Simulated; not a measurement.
# N2W2, PBE: a self-consistent calculation at fixed positions

Program: an electronic-structure code (development build), plane waves with its own PAW datasets. The cell is a slab in vacuum. It was generated, and needn't be a real material.

## Input

Lengths are in Å, energies in eV and positions fractional. Keys for the starting density, mixing and convergence are left out.

```yaml
crystal:
  lattice:
    - [2.982724, 0.0, 0.0]
    - [1.534422, -2.552946, 0.0]
    - [0.0, 0.0, 14.19757]
  atoms:
    - { symbol: "N", position: [0.962486, 0.006782, 0.141548] }
    - { symbol: "N", position: [0.99751, 0.983992, 0.352314] }
    - { symbol: W, position: [0.335206, 0.302806, 0.049492] }
    - { symbol: W, position: [0.300389, 0.328198, 0.231884] }
kpoints:
  mp_grid: { grid: [7, 7, 1], shift: [0.5, 0.5, 0.0] }
magnetization:
  spin_polarized: false
scf:
  occupations: { method: fermi_dirac }
  lower_state_search: "off"
hamiltonian:
  pseudopotentials: { kind: paw }
  xc: pbe
basis:
  ecutwfc: 420
```

## Result

- Free energy: -21533.7259 eV per cell, -5383.4315 eV per atom (its zero depends on the PAW datasets)
- Energy extrapolated to zero smearing: -21533.7005 eV per cell
- Valence electrons: 38
- k-points at the start of the run: 25
- Spin: not polarised

Electrons near each atom are the smooth valence density's integral over a sphere (radii in Å: N 1.02, W 1.40). The spheres may overlap, only waves up to 11 Å⁻¹ are summed, and the values aren't ionic charges.

| Atom | Electrons |
|---|---|
| N 1 | 5.15 |
| N 2 | 4.34 |
| W 3 | 12.56 |
| W 4 | 12.66 |

Long-wave Fourier components of the smooth valence density, as the integral over the cell of the density times exp(-iG·r), in electrons:

| h k l | d, Å | Re | Im |
|---|---|---|---|
| 0 0 1 | 14.198 | 14.5 | -25.3 |
| 0 0 2 | 7.099 | -4.14 | -9.95 |
| 0 0 3 | 4.732 | 2.94 | -2.09 |
| 0 0 4 | 3.549 | 3.99 | -4.92 |
| 0 0 5 | 2.840 | 3.23 | -6.58 |
| 1 1 0 | 2.594 | -2.36 | 9.75 |
| 1 0 0 | 2.557 | 0.75 | -9.85 |
| 0 1 0 | 2.553 | 0.94 | -10.5 |
| 1 1 1 | 2.552 | 2.41 | 5.71 |
| 1 1 -1 | 2.552 | -10.2 | 3.95 |
| 1 0 1 | 2.516 | -9.34 | -6.45 |
| 1 0 -1 | 2.516 | 3.56 | -3.26 |
| 0 1 1 | 2.513 | -8.54 | -6.93 |
| 0 1 -1 | 2.513 | 4.71 | -4.85 |

This state isn't known to be the ground state.
